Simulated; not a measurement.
# Cr2, a composed functional: a self-consistent calculation at fixed positions

Program: an electronic-structure code (development build), plane waves with its own PAW datasets. The cell is a known structure type with other elements put in, at an estimated volume. It was generated, and needn't be a real material.

## Input

Lengths are in Å, energies in eV and positions fractional. Keys for the starting density, mixing and convergence are left out.

```yaml
crystal:
  lattice:
    - [1.312096, 2.272615, 0.0]
    - [-1.312096, 2.272615, 0.0]
    - [0.0, 0.0, 4.107398]
  atoms:
    - { symbol: Cr, position: [0.33333, 0.33334, 0.25] }
    - { symbol: Cr, position: [0.66666, 0.66667, 0.75] }
kpoints:
  mp_grid: { grid: [5, 5, 3], shift: [0, 0, 0] }
magnetization:
  spin_polarized: false
scf:
  occupations: { method: cold, width: 0.0409 }
hamiltonian:
  pseudopotentials: { kind: paw }
  xc: { exchange: pbesol, correlation: pbesol, exx: { coeff: 0.266 } }
basis:
  ecutwfc: 420
```

## Result

The hybrid ran on the mesh above. Its free energy and density were then corrected to a 8×8×5 mesh, by adding the change that a PBEsol run showed between the two meshes.

- Free energy: -6709.8090 eV per cell, -3354.9045 eV per atom (its zero depends on the PAW datasets)
- Valence electrons: 28
- k-points at the start of the run: 10
- Spin: not polarised

Electrons near each atom are the smooth valence density's integral over a sphere (radii in Å: Cr 1.40). The spheres may overlap, only waves up to 11 Å⁻¹ are summed, and the values aren't ionic charges.

| Atom | Electrons |
|---|---|
| Cr 1 | 13.81 |
| Cr 2 | 13.81 |

Long-wave Fourier components of the smooth valence density, as its integral over the cell times exp(-iG·r), in electrons:

| h k l | d, Å | Re | Im |
|---|---|---|---|
| 0 1 0 | 2.273 | -7.47 | 0.00 |
| 1 0 0 | 2.273 | -7.47 | 0.00 |
| 1 1 0 | 2.273 | -7.47 | 0.00 |
| 0 0 2 | 2.054 | -13.3 | 0.00 |
| 0 1 1 | 1.988 | -11.2 | 0.00 |
| 0 1 -1 | 1.988 | 11.2 | 0.00 |
| 1 0 1 | 1.988 | -11.2 | 0.00 |
| 1 0 -1 | 1.988 | 11.2 | 0.00 |
| 1 1 1 | 1.988 | 11.2 | 0.00 |
| 1 1 -1 | 1.988 | -11.2 | 0.00 |
| 0 1 2 | 1.524 | 4.58 | 0.00 |
| 0 1 -2 | 1.524 | 4.58 | 0.00 |
| 1 0 2 | 1.524 | 4.58 | 0.00 |
| 1 0 -2 | 1.524 | 4.58 | 0.00 |

A later search on this cell and these settings reached a state 120 meV per atom lower, so the state above isn't the ground state.
